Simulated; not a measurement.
# Ba2Br2F2, a composed functional: a self-consistent calculation at fixed positions

Program: an electronic-structure code (development build), plane waves with its own PAW datasets. The cell is strained, with displaced atoms. It was generated, and needn't be a real material.

## Input

Lengths are in Å, energies in eV and positions fractional. Keys for the starting density, mixing and convergence are left out.

```yaml
crystal:
  lattice:
    - [4.583802, 0.003578, -0.007459]
    - [0.003578, 4.571024, 0.013259]
    - [-0.012312, 0.021886, 7.597522]
  atoms:
    - { symbol: Ba, position: [0.268287, 0.254049, 0.187751] }
    - { symbol: Ba, position: [0.750787, 0.745198, 0.814449] }
    - { symbol: Br, position: [0.246737, 0.250113, 0.65289] }
    - { symbol: Br, position: [0.750018, 0.753413, 0.361267] }
    - { symbol: F, position: [0.763594, 0.240199, 0.999562] }
    - { symbol: F, position: [0.24594, 0.757153, 0.996192] }
kpoints:
  mp_grid: { grid: [4, 4, 3], shift: [0.0, 0.5, 0.5] }
magnetization:
  spin_polarized: false
scf:
  occupations: { method: fermi_dirac }
  lower_state_search: "off"
hamiltonian:
  pseudopotentials: { kind: paw }
  xc:
    exchange: { pbe: { weight: 1.0, kappa: 1.178, mu: 0.2071 } }
    correlation: pbesol
basis:
  ecutwfc: 420
```

## Result

- Free energy: -19113.6754 eV per cell, -3185.6126 eV per atom (its zero depends on the PAW datasets)
- Energy extrapolated to zero smearing: -19113.6754 eV per cell
- Valence electrons: 48
- k-points at the start of the run: 24
- Spin: not polarised

Electrons near each atom are the smooth valence density's integral over a sphere (radii in Å: Ba 1.40, Br 1.40, F 0.96). The spheres may overlap, only waves up to 11 Å⁻¹ are summed, and the values aren't ionic charges.

| Atom | Electrons |
|---|---|
| Ba 1 | 7.32 |
| Ba 2 | 7.33 |
| Br 3 | 6.12 |
| Br 4 | 6.12 |
| F 5 | 6.70 |
| F 6 | 6.70 |

Long-wave Fourier components of the smooth valence density, as its integral over the cell times exp(-iG·r), in electrons:

| h k l | d, Å | Re | Im |
|---|---|---|---|
| 0 0 1 | 7.597 | 12.4 | 0.50 |
| 1 0 0 | 4.584 | 0.16 | 0.02 |
| 0 1 0 | 4.571 | 0.46 | 0.01 |
| 1 0 -1 | 3.930 | 2.82 | -0.88 |
| 0 1 1 | 3.927 | -2.18 | -0.32 |
| 1 0 1 | 3.919 | -1.95 | 0.40 |
| 0 1 -1 | 3.907 | 3.17 | -0.14 |
| 0 0 2 | 3.799 | 3.29 | 0.62 |
| 1 1 0 | 3.239 | -2.92 | 0.20 |
| 1 -1 0 | 3.234 | 2.98 | 0.10 |
| 1 -1 -1 | 2.983 | -11.7 | 0.18 |
| 1 1 1 | 2.982 | 12.5 | -0.12 |
| 1 1 -1 | 2.978 | 11.3 | -0.07 |
| 1 -1 1 | 2.969 | -12.0 | 0.19 |

This state isn't known to be the ground state.
